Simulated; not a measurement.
# NiAgO2, PBE0: a self-consistent calculation at fixed positions

Program: an electronic-structure code (development build), plane waves with its own PAW datasets. The cell is strained, with displaced atoms. It was generated, and needn't be a real material.

## Input

Lengths are in Å, energies in eV and positions fractional. Keys for the starting density, mixing and convergence are left out.

```yaml
crystal:
  lattice:
    - [2.983662, -0.001736, -0.005536]
    - [-1.493334, 2.575647, 0.006751]
    - [-0.010531, -1.706934, 6.189185]
  atoms:
    - { symbol: Ni, position: [0.512448, 0.943492, 0.515479], spin: 2.0 }
    - { symbol: Ag, position: [0.964341, 0.956637, 0.983046] }
    - { symbol: O, position: [0.109846, 0.228227, 0.347681] }
    - { symbol: O, position: [0.875846, 0.783599, 0.639196] }
kpoints:
  mp_grid: { grid: [7, 7, 3], shift: [0, 0, 0] }
magnetization:
  spin_polarized: true
scf:
  occupations: { method: fermi_dirac, width: 0.1476 }
hamiltonian:
  pseudopotentials: { kind: paw }
  xc: pbe0
basis:
  ecutwfc: 420
```

## Result

- Free energy: -14562.2221 eV per cell, -3640.5555 eV per atom (its zero depends on the PAW datasets)
- Energy extrapolated to zero smearing: -14562.2216 eV per cell
- Valence electrons: 49
- k-points at the start of the run: 74
- Spin: collinear
- Total spin moment of the cell: about 1.0 μB

Electrons near each atom are the smooth valence density's integral over a sphere (radii in Å: Ni 1.38, Ag 1.40, O 0.95). The spheres may overlap, only waves up to 11 Å⁻¹ are summed, and the values aren't ionic charges. The spin moments are the program's own, from other spheres that don't overlap.

| Atom | Electrons | Spin moment, μB |
|---|---|---|
| Ni 1 | 18.83 | 0.83 |
| Ag 2 | 18.03 | 0.00 |
| O 3 | 5.64 | 0.07 |
| O 4 | 5.85 | 0.03 |

Long-wave Fourier components of the smooth valence density, as its integral over the cell times exp(-iG·r), in electrons:

| h k l | d, Å | Re | Im |
|---|---|---|---|
| 0 0 1 | 6.192 | -6.41 | 3.09 |
| 0 0 2 | 3.096 | 23.6 | -0.04 |
| 1 -1 0 | 2.560 | 6.13 | 5.15 |
| 1 0 0 | 2.555 | 4.36 | 3.71 |
| 0 1 -1 | 2.549 | 5.15 | -4.00 |
| 1 0 -1 | 2.487 | 23.5 | 1.47 |
| 1 -1 1 | 2.485 | 21.3 | -5.44 |
| 0 1 0 | 2.483 | 23.1 | 7.06 |
| 1 -1 -1 | 2.262 | 13.7 | -5.62 |
| 1 0 1 | 2.254 | 13.6 | 0.59 |
| 0 1 -2 | 2.249 | 12.5 | 7.37 |
| 1 0 -2 | 2.121 | -7.12 | -0.96 |
| 0 1 1 | 2.119 | -7.83 | 0.56 |
| 1 -1 2 | 2.116 | -5.01 | 7.05 |

This state isn't known to be the ground state.
